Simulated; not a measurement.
# SrIn3Ga2S8, a composed functional: a self-consistent calculation at fixed positions

Program: an electronic-structure code (development build), plane waves with its own PAW datasets. The cell is a known structure type with other elements put in, then strained and with its atoms displaced. It was generated, and needn't be a real material.

## Input

Lengths are in Å, energies in eV and positions fractional. Keys for the starting density, mixing and convergence are left out.

```yaml
crystal:
  lattice:
    - [3.671672, 6.58907, 0.014004]
    - [-3.848613, 6.691227, -0.008013]
    - [0.017731, 0.002785, 6.116276]
  atoms:
    - { symbol: Sr, position: [0.983516, 0.940262, 0.544046] }
    - { symbol: In, position: [0.495974, 0.500919, 0.01252] }
    - { symbol: In, position: [0.024727, 0.430227, 0.971262] }
    - { symbol: In, position: [0.47159, 0.966953, 0.01095] }
    - { symbol: Ga, position: [0.667185, 0.648068, 0.568087] }
    - { symbol: Ga, position: [0.319204, 0.370685, 0.423636] }
    - { symbol: S, position: [0.704073, 0.618517, 0.255979] }
    - { symbol: S, position: [0.318565, 0.394281, 0.814504] }
    - { symbol: S, position: [0.814266, 0.351508, 0.744135] }
    - { symbol: S, position: [0.815588, 0.819977, 0.796254] }
    - { symbol: S, position: [0.348179, 0.815162, 0.758966] }
    - { symbol: S, position: [0.168303, 0.64169, 0.266477] }
    - { symbol: S, position: [0.651671, 0.15464, 0.228632] }
    - { symbol: S, position: [0.177112, 0.161501, 0.255094] }
kpoints:
  mp_grid: { grid: [3, 3, 3], shift: [0.5, 0.0, 0.0] }
magnetization:
  spin_polarized: false
scf:
  occupations: { method: cold, width: 0.032 }
  lower_state_search: "off"
hamiltonian:
  pseudopotentials: { kind: paw }
  xc: { exchange: rpw86, correlation: none }
basis:
  ecutwfc: 420
```

## Result

- Free energy: -34995.0928 eV per cell, -2499.6495 eV per atom (its zero depends on the PAW datasets)
- Energy extrapolated to zero smearing: -34995.0924 eV per cell
- Valence electrons: 123
- k-points at the start of the run: 14
- Spin: not polarised

Electrons near each atom are the smooth valence density's integral over a sphere (radii in Å: Sr 1.40, In 1.40, Ga 1.40, S 1.32). The spheres may overlap, only waves up to 11 Å⁻¹ are summed, and the values aren't ionic charges.

| Atom | Electrons |
|---|---|
| Sr 1 | 8.24 |
| In 2 | 11.67 |
| In 3 | 11.64 |
| In 4 | 11.51 |
| Ga 5 | 12.69 |
| Ga 6 | 12.31 |
| S 7 | 5.73 |
| S 8 | 5.65 |
| S 9 | 5.52 |
| S 10 | 5.47 |
| S 11 | 5.52 |
| S 12 | 5.65 |
| S 13 | 5.34 |
| S 14 | 5.40 |

Long-wave Fourier components of the smooth valence density, as its integral over the cell times exp(-iG·r), in electrons:

| h k l | d, Å | Re | Im |
|---|---|---|---|
| 1 1 0 | 6.638 | -12.4 | -2.48 |
| 0 1 0 | 6.619 | -22.1 | 2.42 |
| 1 0 0 | 6.468 | -14.5 | -2.93 |
| 0 0 1 | 6.116 | 7.65 | 1.33 |
| 0 1 -1 | 4.502 | 7.10 | -5.67 |
| 1 1 1 | 4.500 | 1.16 | -4.55 |
| 1 1 -1 | 4.496 | -16.8 | -7.77 |
| 0 1 1 | 4.482 | -12.2 | -5.69 |
| 1 0 1 | 4.456 | -17.3 | -0.08 |
| 1 0 -1 | 4.432 | 0.68 | -7.63 |
| 1 2 0 | 3.860 | 12.5 | 2.54 |
| 2 1 0 | 3.770 | 14.8 | 5.16 |
| 1 -1 0 | 3.759 | 16.9 | 5.89 |
| 2 2 0 | 3.319 | -3.80 | 14.4 |

This state isn't known to be the ground state.
